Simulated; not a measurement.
# Au3B3Mg3, r2SCAN: a self-consistent calculation at fixed positions

Program: an electronic-structure code (development build), plane waves with its own PAW datasets. The cell is a known structure type with other elements put in, then strained and with its atoms displaced. It was generated, and needn't be a real material.

## Input

Lengths are in Å, energies in eV and positions fractional. Keys for the starting density, mixing and convergence are left out.

```yaml
crystal:
  lattice:
    - [6.697986, 0.134381, -0.110313]
    - [-3.232615, 6.039784, 0.053201]
    - [-0.050511, -0.001034, 3.17564]
  atoms:
    - { symbol: Au, position: [0.983967, 0.961261, 0.951938] }
    - { symbol: Au, position: [0.314283, 0.679975, 0.471631] }
    - { symbol: Au, position: [0.668103, 0.3671, 0.472388] }
    - { symbol: B, position: [0.333588, 0.032728, 0.427767] }
    - { symbol: B, position: [0.700681, 0.714189, 0.507893] }
    - { symbol: B, position: [0.014452, 0.267461, 0.467842] }
    - { symbol: Mg, position: [0.596593, 0.978715, 0.000629] }
    - { symbol: Mg, position: [0.394948, 0.381031, 0.944787] }
    - { symbol: Mg, position: [0.967849, 0.615027, 0.983262] }
kpoints:
  mp_grid: { grid: [3, 3, 6], shift: [0.0, 0.5, 0.5] }
magnetization:
  spin_polarized: false
scf:
  occupations: { method: gaussian, width: 0.0691 }
  lower_state_search: "off"
hamiltonian:
  pseudopotentials: { kind: paw }
  xc: r2scan
basis:
  ecutwfc: 500
```

## Result

- Free energy: -45734.8404 eV per cell, -5081.6489 eV per atom (its zero depends on the PAW datasets)
- Energy extrapolated to zero smearing: -45734.8369 eV per cell
- Valence electrons: 96
- k-points at the start of the run: 27
- Spin: not polarised

Electrons near each atom are the smooth valence density's integral over a sphere (radii in Å: Au 1.40, B 1.15, Mg 1.40). The spheres may overlap, only waves up to 11 Å⁻¹ are summed, and the values aren't ionic charges.

| Atom | Electrons |
|---|---|
| Au 1 | 18.00 |
| Au 2 | 18.08 |
| Au 3 | 18.22 |
| B 4 | 2.43 |
| B 5 | 2.51 |
| B 6 | 2.23 |
| Mg 7 | 9.17 |
| Mg 8 | 9.26 |
| Mg 9 | 9.52 |

Long-wave Fourier components of the smooth valence density, as its integral over the cell times exp(-iG·r), in electrons:

| h k l | d, Å | Re | Im |
|---|---|---|---|
| 0 1 0 | 6.103 | -4.93 | 7.30 |
| 1 0 0 | 5.967 | -3.31 | 2.25 |
| 1 -1 0 | 5.773 | -1.27 | -7.25 |
| 1 1 0 | 3.539 | 23.7 | 13.1 |
| 1 -2 0 | 3.418 | 24.0 | 19.5 |
| 2 -1 0 | 3.346 | 28.1 | -7.84 |
| 0 0 1 | 3.174 | 4.66 | 1.69 |
| 0 2 0 | 3.052 | 8.75 | 9.38 |
| 2 0 0 | 2.983 | 7.67 | 3.99 |
| 2 -2 0 | 2.887 | 4.97 | -8.25 |
| 1 0 -1 | 2.836 | 15.7 | -1.09 |
| 0 1 1 | 2.817 | 18.8 | 4.52 |
| 0 1 -1 | 2.816 | 18.2 | -0.48 |
| 1 -1 -1 | 2.815 | 16.8 | -8.29 |

This state isn't known to be the ground state.
